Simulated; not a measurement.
# Ga16Th8, r2SCAN: a self-consistent calculation at fixed positions

Program: an electronic-structure code (development build), plane waves with its own PAW datasets. The cell is disordered. It was generated, and needn't be a real material.

## Input

Lengths are in Å, energies in eV and positions fractional. Keys for the starting density, mixing and convergence are left out.

```yaml
crystal:
  lattice:
    - [7.870626, -0.530974, 0.704713]
    - [-0.357888, 7.148476, 0.492522]
    - [0.652355, -0.964811, 9.210269]
  atoms:
    - { symbol: Ga, position: [0.339088, 0.157342, 0.971361] }
    - { symbol: Ga, position: [0.600296, 0.644115, 0.226593] }
    - { symbol: Ga, position: [0.819527, 0.693067, 0.934049] }
    - { symbol: Ga, position: [0.12078, 0.831875, 0.520374] }
    - { symbol: Ga, position: [0.19534, 0.154666, 0.570897] }
    - { symbol: Ga, position: [0.063699, 0.914979, 0.841872] }
    - { symbol: Ga, position: [0.556653, 0.492726, 0.965992] }
    - { symbol: Ga, position: [0.016979, 0.053333, 0.08277] }
    - { symbol: Ga, position: [0.943973, 0.013059, 0.408015] }
    - { symbol: Ga, position: [0.95447, 0.729077, 0.148499] }
    - { symbol: Ga, position: [0.864127, 0.292101, 0.990257] }
    - { symbol: Ga, position: [0.666112, 0.12609, 0.456329] }
    - { symbol: Ga, position: [0.235887, 0.014862, 0.305256] }
    - { symbol: Ga, position: [0.592914, 0.795765, 0.805314] }
    - { symbol: Ga, position: [0.705774, 0.984053, 0.993589] }
    - { symbol: Ga, position: [0.751288, 0.946584, 0.23833] }
    - { symbol: Th, position: [0.840191, 0.121914, 0.706929] }
    - { symbol: Th, position: [0.301546, 0.512123, 0.433785] }
    - { symbol: Th, position: [0.767729, 0.669156, 0.52843] }
    - { symbol: Th, position: [0.114119, 0.522839, 0.789815] }
    - { symbol: Th, position: [0.32287, 0.770061, 0.056786] }
    - { symbol: Th, position: [0.547692, 0.243191, 0.200448] }
    - { symbol: Th, position: [0.483507, 0.328597, 0.694496] }
    - { symbol: Th, position: [0.950787, 0.370042, 0.277573] }
kpoints:
  mp_grid: { grid: [3, 3, 2], shift: [0.0, 0.0, 0.5] }
magnetization:
  spin_polarized: false
scf:
  occupations: { method: fermi_dirac }
  lower_state_search: "off"
hamiltonian:
  pseudopotentials: { kind: paw }
  xc: r2scan
basis:
  ecutwfc: 500
```

## Result

- Free energy: -166594.6147 eV per cell, -6941.4423 eV per atom (its zero depends on the PAW datasets)
- Energy extrapolated to zero smearing: -166594.3610 eV per cell
- Valence electrons: 304
- k-points at the start of the run: 9
- Spin: not polarised

Electrons near each atom are the smooth valence density's integral over a sphere (radii in Å: Ga 1.40, Th 1.40). The spheres may overlap, only waves up to 11 Å⁻¹ are summed, and the values aren't ionic charges.

| Atom | Electrons |
|---|---|
| Ga 1 | 12.13 |
| Ga 2 | 12.34 |
| Ga 3 | 12.54 |
| Ga 4 | 12.44 |
| Ga 5 | 12.37 |
| Ga 6 | 12.30 |
| Ga 7 | 12.42 |
| Ga 8 | 12.55 |
| Ga 9 | 12.78 |
| Ga 10 | 12.46 |
| Ga 11 | 12.48 |
| Ga 12 | 12.44 |
| Ga 13 | 12.36 |
| Ga 14 | 12.41 |
| Ga 15 | 12.65 |
| Ga 16 | 12.76 |
| Th 17 | 8.70 |
| Th 18 | 8.64 |
| Th 19 | 8.58 |
| Th 20 | 8.60 |
| Th 21 | 8.64 |
| Th 22 | 8.74 |
| Th 23 | 8.70 |
| Th 24 | 8.69 |

Long-wave Fourier components of the smooth valence density, as its integral over the cell times exp(-iG·r), in electrons:

| h k l | d, Å | Re | Im |
|---|---|---|---|
| 0 0 1 | 9.154 | 29.8 | -18.7 |
| 1 0 0 | 7.768 | 22.8 | 30.4 |
| 0 1 0 | 7.129 | 45.6 | 7.37 |
| 1 0 1 | 6.461 | 1.87 | 20.0 |
| 0 1 -1 | 5.683 | -7.87 | 26.0 |
| 0 1 1 | 5.568 | -5.80 | -0.77 |
| 1 -1 0 | 5.552 | 45.6 | -9.59 |
| 1 0 -1 | 5.500 | -18.5 | 28.4 |
| 1 -1 1 | 5.052 | 4.01 | -0.38 |
| 1 1 0 | 4.997 | 19.6 | 9.38 |
| 0 0 2 | 4.577 | 26.9 | 13.9 |
| 1 1 1 | 4.560 | -11.5 | -18.7 |
| 1 -1 -1 | 4.491 | 4.53 | -1.97 |
| 1 0 2 | 4.256 | 3.47 | -6.05 |

This state isn't known to be the ground state.
